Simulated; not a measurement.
# Ge2Pd2Y2, r2SCAN: a self-consistent calculation at fixed positions

Program: an electronic-structure code (development build), plane waves with its own PAW datasets. The cell is a known structure type with other elements put in, at an estimated volume. It was generated, and needn't be a real material.

## Input

Lengths are in Å, energies in eV and positions fractional. Keys for the starting density, mixing and convergence are left out.

```yaml
crystal:
  lattice:
    - [2.139284, 3.705347, 0.0]
    - [-2.139284, 3.705347, 0.0]
    - [0.0, 0.0, 7.090781]
  atoms:
    - { symbol: Ge, position: [0.3333, 0.3334, 0.825] }
    - { symbol: Ge, position: [0.6666, 0.6667, 0.325] }
    - { symbol: Pd, position: [0.3333, 0.3334, 0.25] }
    - { symbol: Pd, position: [0.6666, 0.6667, 0.75] }
    - { symbol: "Y", position: [0.0, 0.0, 0.0341] }
    - { symbol: "Y", position: [0.0, 0.0, 0.5341] }
kpoints:
  mp_grid: { grid: [5, 5, 3], shift: [0.0, 0.0, 0.5] }
magnetization:
  spin_polarized: false
scf:
  occupations: { method: fermi_dirac }
  lower_state_search: "off"
hamiltonian:
  pseudopotentials: { kind: paw }
  xc: r2scan
basis:
  ecutwfc: 500
```

## Result

- Free energy: -30302.5097 eV per cell, -5050.4183 eV per atom (its zero depends on the PAW datasets)
- Energy extrapolated to zero smearing: -30302.4342 eV per cell
- Valence electrons: 86
- k-points at the start of the run: 24
- Spin: not polarised

Electrons near each atom are the smooth valence density's integral over a sphere (radii in Å: Ge 1.40, Pd 1.40, Y 1.40). The spheres may overlap, only waves up to 11 Å⁻¹ are summed, and the values aren't ionic charges.

| Atom | Electrons |
|---|---|
| Ge 1 | 13.28 |
| Ge 2 | 13.28 |
| Pd 3 | 17.58 |
| Pd 4 | 17.58 |
| Y 5 | 8.92 |
| Y 6 | 8.92 |

Long-wave Fourier components of the smooth valence density, as the integral over the cell of the density times exp(-iG·r), in electrons:

| h k l | d, Å | Re | Im |
|---|---|---|---|
| 0 1 0 | 3.705 | -11.3 | 0.01 |
| 1 0 0 | 3.705 | -11.3 | -0.01 |
| 1 1 0 | 3.705 | -11.3 | 0.00 |
| 0 0 2 | 3.545 | -27.3 | 12.0 |
| 0 1 1 | 3.284 | -5.90 | -8.06 |
| 0 1 -1 | 3.284 | 5.89 | -8.06 |
| 1 0 1 | 3.284 | -5.89 | -8.06 |
| 1 0 -1 | 3.284 | 5.90 | -8.06 |
| 1 1 1 | 3.284 | 5.90 | 8.06 |
| 1 1 -1 | 3.284 | -5.90 | 8.06 |
| 0 1 2 | 2.562 | 23.0 | -10.7 |
| 0 1 -2 | 2.562 | 23.0 | 10.7 |
| 1 0 2 | 2.562 | 23.0 | -10.7 |
| 1 0 -2 | 2.562 | 23.0 | 10.7 |

This state isn't known to be the ground state.
